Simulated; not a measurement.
# BeReGaCa, PBE: a self-consistent calculation at fixed positions

Program: an electronic-structure code (development build), plane waves with its own PAW datasets. The cell is disordered. It was generated, and needn't be a real material.

## Input

Lengths are in Å, energies in eV and positions fractional. Keys for the starting density, mixing and convergence are left out.

```yaml
crystal:
  lattice:
    - [4.463113, -0.077191, -0.918606]
    - [-0.761777, 3.797962, 0.463806]
    - [0.198327, 0.999246, 4.752924]
  atoms:
    - { symbol: Be, position: [0.984647, 0.059095, 0.32887] }
    - { symbol: Re, position: [0.512609, 0.762569, 0.890614] }
    - { symbol: Ga, position: [0.393773, 0.516771, 0.414566] }
    - { symbol: Ca, position: [0.93402, 0.406726, 0.735735] }
kpoints:
  mp_grid: { grid: [4, 5, 4], shift: [0.5, 0.0, 0.0] }
magnetization:
  spin_polarized: false
scf:
  occupations: { method: fermi_dirac }
  lower_state_search: "off"
hamiltonian:
  pseudopotentials: { kind: paw }
  xc: pbe
basis:
  ecutwfc: 420
```

## Result

- Free energy: -16555.6953 eV per cell, -4138.9238 eV per atom (its zero depends on the PAW datasets)
- Energy extrapolated to zero smearing: -16555.6331 eV per cell
- Valence electrons: 40
- k-points at the start of the run: 40
- Spin: not polarised

Electrons near each atom are the smooth valence density's integral over a sphere (radii in Å: Be 1.31, Re 1.40, Ga 1.40, Ca 1.40). The spheres may overlap, only waves up to 11 Å⁻¹ are summed, and the values aren't ionic charges.

| Atom | Electrons |
|---|---|
| Be 1 | 1.46 |
| Re 2 | 13.40 |
| Ga 3 | 12.17 |
| Ca 4 | 8.85 |

Long-wave Fourier components of the smooth valence density, as its integral over the cell times exp(-iG·r), in electrons:

| h k l | d, Å | Re | Im |
|---|---|---|---|
| 0 0 1 | 4.602 | -1.69 | 8.21 |
| 1 0 0 | 4.413 | -11.8 | -2.70 |
| 0 1 0 | 3.641 | -13.9 | 6.97 |
| 0 1 1 | 3.353 | 6.81 | 6.29 |
| 1 0 -1 | 3.351 | 4.54 | 2.30 |
| 1 -1 0 | 3.121 | 1.45 | 16.3 |
| 1 -1 -1 | 3.062 | -2.53 | 10.1 |
| 1 0 1 | 3.042 | -6.50 | 8.40 |
| 1 1 0 | 2.574 | 3.52 | -6.39 |
| 0 1 -1 | 2.529 | 8.85 | 4.37 |
| 1 1 1 | 2.398 | 3.47 | -14.3 |
| 0 0 2 | 2.301 | 0.33 | 11.7 |
| 1 -1 1 | 2.276 | -6.02 | -7.28 |
| 0 1 2 | 2.254 | -6.44 | -1.59 |

This state isn't known to be the ground state.
